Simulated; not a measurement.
# O6Se2Ag6N2, a composed functional: a self-consistent calculation at fixed positions

Program: an electronic-structure code (development build), plane waves with its own PAW datasets. The cell is strained, with displaced atoms. It was generated, and needn't be a real material.

## Input

Lengths are in Å, energies in eV and positions fractional. Keys for the starting density, mixing and convergence are left out.

```yaml
crystal:
  lattice:
    - [4.309569, 2.445609, 3.900335]
    - [-4.302381, 2.51775, 3.845823]
    - [0.06607, -4.914845, 3.841816]
  atoms:
    - { symbol: O, position: [0.206208, 0.143657, 0.834947] }
    - { symbol: O, position: [0.833939, 0.199971, 0.109884] }
    - { symbol: O, position: [0.15365, 0.872272, 0.158918] }
    - { symbol: O, position: [0.359302, 0.629848, 0.651876] }
    - { symbol: O, position: [0.617554, 0.685879, 0.299574] }
    - { symbol: O, position: [0.68758, 0.318127, 0.612995] }
    - { symbol: Se, position: [0.01107, 0.003376, 0.019112] }
    - { symbol: Se, position: [0.496877, 0.479222, 0.519977] }
    - { symbol: Ag, position: [0.96979, 0.850962, 0.515792] }
    - { symbol: Ag, position: [0.521361, 0.990081, 0.820355] }
    - { symbol: Ag, position: [0.854183, 0.507676, 0.987847] }
    - { symbol: Ag, position: [0.99355, 0.338398, 0.48688] }
    - { symbol: Ag, position: [0.349058, 0.495144, 0.021778] }
    - { symbol: Ag, position: [0.504479, 0.008375, 0.312178] }
    - { symbol: "N", position: [0.851835, 0.825102, 0.862417] }
    - { symbol: "N", position: [0.371946, 0.358069, 0.380054] }
kpoints:
  mp_grid: { grid: [3, 3, 3], shift: [0.0, 0.5, 0.5] }
magnetization:
  spin_polarized: false
scf:
  occupations: { method: fermi_dirac, width: 0.1049 }
  lower_state_search: "off"
hamiltonian:
  pseudopotentials: { kind: paw }
  xc: { exchange: slater, correlation: pbe }
basis:
  ecutwfc: 420
```

## Result

- Free energy: -59117.3509 eV per cell, -3694.8344 eV per atom (its zero depends on the PAW datasets)
- Energy extrapolated to zero smearing: -59117.3344 eV per cell
- Valence electrons: 192
- k-points at the start of the run: 14
- Spin: not polarised

Electrons near each atom are the smooth valence density's integral over a sphere (radii in Å: O 0.95, Se 1.40, Ag 1.40, N 1.02). The spheres may overlap, only waves up to 11 Å⁻¹ are summed, and the values aren't ionic charges.

| Atom | Electrons |
|---|---|
| O 1 | 5.51 |
| O 2 | 5.66 |
| O 3 | 5.94 |
| O 4 | 5.97 |
| O 5 | 5.46 |
| O 6 | 5.74 |
| Se 7 | 17.66 |
| Se 8 | 18.86 |
| Ag 9 | 17.85 |
| Ag 10 | 17.93 |
| Ag 11 | 18.08 |
| Ag 12 | 17.95 |
| Ag 13 | 17.80 |
| Ag 14 | 17.93 |
| N 15 | 4.67 |
| N 16 | 5.32 |

Long-wave Fourier components of the smooth valence density, as its integral over the cell times exp(-iG·r), in electrons:

| h k l | d, Å | Re | Im |
|---|---|---|---|
| 0 1 0 | 6.275 | 1.12 | -3.47 |
| 1 0 0 | 6.272 | -2.62 | 4.91 |
| 0 0 1 | 6.210 | 1.32 | -1.25 |
| 1 0 1 | 4.599 | 5.40 | -2.79 |
| 1 1 0 | 4.580 | 5.52 | 1.73 |
| 0 1 1 | 4.525 | 5.73 | 2.76 |
| 0 1 -1 | 4.310 | 7.34 | 5.15 |
| 1 -1 0 | 4.305 | 7.14 | 1.79 |
| 1 0 -1 | 4.248 | 9.05 | -3.29 |
| 1 1 1 | 3.862 | -5.60 | -7.05 |
| 1 -1 1 | 3.574 | 0.00 | -1.66 |
| 1 1 -1 | 3.531 | -0.49 | -2.75 |
| 1 -1 -1 | 3.504 | -4.00 | -2.59 |
| 0 2 0 | 3.137 | 49.5 | 25.4 |

This state isn't known to be the ground state.
